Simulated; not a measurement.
# BrSmBi2O4, PBE: a self-consistent calculation at fixed positions

Program: an electronic-structure code (development build), plane waves with its own PAW datasets. The cell is strained, with displaced atoms. It was generated, and needn't be a real material.

## Input

Lengths are in Å, energies in eV and positions fractional. Keys for the starting density, mixing and convergence are left out.

```yaml
crystal:
  lattice:
    - [3.858103, -0.003053, -0.013919]
    - [-0.003053, 3.85886, -0.006246]
    - [-0.032743, -0.014694, 9.082396]
  atoms:
    - { symbol: Br, position: [0.96648, 0.032627, 0.490115] }
    - { symbol: Sm, position: [0.992607, 0.98841, 0.000365] }
    - { symbol: Bi, position: [0.511962, 0.501764, 0.707343] }
    - { symbol: Bi, position: [0.505428, 0.528841, 0.260968] }
    - { symbol: O, position: [0.525611, 0.974036, 0.829019] }
    - { symbol: O, position: [0.964112, 0.459469, 0.834596] }
    - { symbol: O, position: [0.516674, 0.022222, 0.154047] }
    - { symbol: O, position: [0.981688, 0.519343, 0.146428] }
kpoints:
  mp_grid: { grid: [5, 5, 2], shift: [0.5, 0.0, 0.5] }
magnetization:
  spin_polarized: false
scf:
  occupations: { method: fermi_dirac }
  lower_state_search: "off"
hamiltonian:
  pseudopotentials: { kind: paw }
  xc: pbe
basis:
  ecutwfc: 420
```

## Result

- Free energy: -38090.4413 eV per cell, -4761.3052 eV per atom (its zero depends on the PAW datasets)
- Energy extrapolated to zero smearing: -38090.0886 eV per cell
- Valence electrons: 77
- k-points at the start of the run: 25
- Spin: not polarised

Electrons near each atom are the smooth valence density's integral over a sphere (radii in Å: Br 1.40, Sm 1.40, Bi 1.40, O 0.95). The spheres may overlap, only waves up to 11 Å⁻¹ are summed, and the values aren't ionic charges.

| Atom | Electrons |
|---|---|
| Br 1 | 6.10 |
| Sm 2 | 13.79 |
| Bi 3 | 12.81 |
| Bi 4 | 12.87 |
| O 5 | 5.69 |
| O 6 | 5.69 |
| O 7 | 5.75 |
| O 8 | 5.75 |

Long-wave Fourier components of the smooth valence density, as its integral over the cell times exp(-iG·r), in electrons:

| h k l | d, Å | Re | Im |
|---|---|---|---|
| 0 0 1 | 9.082 | 16.3 | -0.13 |
| 0 0 2 | 4.541 | -12.4 | -4.43 |
| 0 1 0 | 3.859 | -4.47 | 1.23 |
| 1 0 0 | 3.858 | -4.75 | 5.48 |
| 1 0 -1 | 3.560 | 10.9 | 1.00 |
| 0 1 -1 | 3.556 | 7.45 | 1.14 |
| 0 1 1 | 3.547 | 11.0 | 1.03 |
| 1 0 1 | 3.542 | 8.80 | 1.18 |
| 0 0 3 | 3.027 | -4.49 | -1.35 |
| 1 0 -2 | 2.951 | 26.5 | -4.06 |
| 0 1 -2 | 2.945 | 24.4 | -4.38 |
| 0 1 2 | 2.936 | 24.7 | 2.08 |
| 1 0 2 | 2.930 | 25.6 | 2.20 |
| 1 -1 0 | 2.731 | 7.44 | 1.69 |

This state isn't known to be the ground state.
